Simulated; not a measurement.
# Al3Tm2Si2, PBE: a self-consistent calculation at fixed positions

Program: an electronic-structure code (development build), plane waves with its own PAW datasets. The cell is strained, with displaced atoms. It was generated, and needn't be a real material.

## Input

Lengths are in Å, energies in eV and positions fractional. Keys for the starting density, mixing and convergence are left out.

```yaml
crystal:
  lattice:
    - [-0.012731, 4.016188, 0.014397]
    - [5.056912, -2.024051, -0.06956]
    - [1.275809, -0.026924, -6.398311]
  atoms:
    - { symbol: Al, position: [0.034074, 0.006117, 0.97919] }
    - { symbol: Tm, position: [0.69839, 0.235695, 0.654339] }
    - { symbol: Tm, position: [0.409214, 0.744751, 0.343892] }
    - { symbol: Al, position: [0.322943, 0.607688, 0.885586] }
    - { symbol: Al, position: [0.678354, 0.350921, 0.151933] }
    - { symbol: Si, position: [0.068679, 0.197339, 0.344402] }
    - { symbol: Si, position: [0.910141, 0.85082, 0.664344] }
kpoints:
  mp_grid: { grid: [5, 4, 3], shift: [0.0, 0.0, 0.0] }
magnetization:
  spin_polarized: false
scf:
  occupations: { method: fermi_dirac }
  lower_state_search: "off"
hamiltonian:
  pseudopotentials: { kind: paw }
  xc: pbe
basis:
  ecutwfc: 420
```

## Result

- Free energy: -28708.7684 eV per cell, -4101.2526 eV per atom (its zero depends on the PAW datasets)
- Energy extrapolated to zero smearing: -28708.4253 eV per cell
- Valence electrons: 63
- k-points at the start of the run: 31
- Spin: not polarised

Electrons near each atom are the smooth valence density's integral over a sphere (radii in Å: Al 1.40, Tm 1.40, Si 1.40). The spheres may overlap, only waves up to 11 Å⁻¹ are summed, and the values aren't ionic charges.

| Atom | Electrons |
|---|---|
| Al 1 | 2.18 |
| Tm 2 | 21.12 |
| Tm 3 | 20.99 |
| Al 4 | 2.11 |
| Al 5 | 2.29 |
| Si 6 | 3.72 |
| Si 7 | 3.68 |

Long-wave Fourier components of the smooth valence density, as its integral over the cell times exp(-iG·r), in electrons:

| h k l | d, Å | Re | Im |
|---|---|---|---|
| 0 0 1 | 6.382 | -21.7 | -0.10 |
| 0 1 0 | 4.941 | 2.85 | -0.69 |
| 0 1 1 | 4.371 | 24.6 | 2.99 |
| 1 -1 0 | 3.727 | -23.0 | 11.7 |
| 1 0 0 | 3.714 | -17.2 | 7.25 |
| 0 1 -1 | 3.565 | -26.4 | -1.99 |
| 1 -1 -1 | 3.344 | -2.29 | -0.50 |
| 1 0 1 | 3.315 | -10.9 | 3.10 |
| 0 0 2 | 3.191 | -12.8 | 0.14 |
| 1 0 -1 | 3.115 | 29.5 | -11.3 |
| 1 -1 1 | 3.106 | 27.5 | -11.4 |
| 0 1 2 | 2.977 | -28.2 | -2.25 |
| 1 -2 0 | 2.553 | 14.7 | -7.29 |
| 1 1 0 | 2.541 | 21.4 | -5.89 |

This state isn't known to be the ground state.
